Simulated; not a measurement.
# Rb2Br6Mn2, r2SCAN +U: a self-consistent calculation at fixed positions

Program: an electronic-structure code (development build), plane waves with its own PAW datasets. The cell is a slab in vacuum. It was generated, and needn't be a real material.

## Input

Lengths are in Å, energies in eV and positions fractional. Keys for the starting density, mixing and convergence are left out.

```yaml
crystal:
  lattice:
    - [7.604498, 0.0, 0.0]
    - [-0.169192, 6.791366, 0.0]
    - [0.0, 0.0, 16.275002]
  atoms:
    - { symbol: Rb, position: [0.460312, 0.762789, 0.093852] }
    - { symbol: Rb, position: [0.962304, 0.279165, 0.236517] }
    - { symbol: Br, position: [0.180017, 0.255449, 0.020195] }
    - { symbol: Br, position: [0.716065, 0.738508, 0.319229] }
    - { symbol: Br, position: [0.491453, 0.215213, 0.243903] }
    - { symbol: Br, position: [0.266583, 0.733711, 0.336502] }
    - { symbol: Br, position: [0.737287, 0.230386, 0.035898] }
    - { symbol: Br, position: [0.978426, 0.777027, 0.110787] }
    - { symbol: Mn, position: [0.475129, 0.021555, 0.377023], spin: 4.5 }
    - { symbol: Mn, position: [0.485233, 0.482781, 0.367249], spin: -4.5 }
kpoints:
  mp_grid: { grid: [3, 3, 1], shift: [0.0, 0.5, 0.0] }
magnetization:
  spin_polarized: true
scf:
  occupations: { method: fermi_dirac }
hamiltonian:
  pseudopotentials: { kind: paw }
  xc: r2scan
  hubbard:
    projectors: all-electron-ortho-atomic
    sites: [{ species: Mn, l: d, u_eff: 6.85 }]
basis:
  ecutwfc: 500
```

## Result

- Free energy: -31127.5444 eV per cell, -3112.7544 eV per atom (its zero depends on the PAW datasets)
- Energy extrapolated to zero smearing: -31127.4597 eV per cell
- Valence electrons: 90
- k-points at the start of the run: 5
- Spin: collinear
- Total spin moment of the cell: about 1.9 μB

Electrons near each atom are the smooth valence density's integral over a sphere (radii in Å: Rb 1.40, Br 1.40, Mn 1.40). The spheres may overlap, only waves up to 11 Å⁻¹ are summed, and the values aren't ionic charges. The spin moments are the program's own, from other spheres that don't overlap.

| Atom | Electrons | Spin moment, μB |
|---|---|---|
| Rb 1 | 7.42 | 0.00 |
| Rb 2 | 7.42 | 0.00 |
| Br 3 | 5.87 | 0.52 |
| Br 4 | 6.12 | 0.01 |
| Br 5 | 6.13 | 0.06 |
| Br 6 | 6.19 | 0.01 |
| Br 7 | 5.89 | 0.47 |
| Br 8 | 5.98 | 0.21 |
| Mn 9 | 13.68 | 4.70 |
| Mn 10 | 13.71 | -4.54 |

Long-wave Fourier components of the smooth valence density, as its integral over the cell times exp(-iG·r), in electrons:

| h k l | d, Å | Re | Im |
|---|---|---|---|
| 0 0 1 | 16.275 | 0.36 | -60.0 |
| 0 0 2 | 8.137 | -5.91 | 18.5 |
| 1 0 0 | 7.602 | -26.9 | -2.44 |
| 1 0 1 | 6.888 | 20.3 | 22.4 |
| 1 0 -1 | 6.888 | 21.4 | -17.1 |
| 0 1 0 | 6.791 | 1.08 | -3.10 |
| 0 1 1 | 6.268 | 2.54 | -4.62 |
| 0 1 -1 | 6.268 | 0.56 | -5.44 |
| 1 0 2 | 5.555 | 5.84 | -30.2 |
| 1 0 -2 | 5.555 | -3.18 | 25.1 |
| 0 0 3 | 5.425 | 32.5 | -21.0 |
| 0 1 2 | 5.214 | 3.48 | -3.07 |
| 0 1 -2 | 5.214 | 2.31 | 1.45 |
| 1 -1 0 | 5.129 | -4.04 | 2.11 |

This state isn't known to be the ground state.
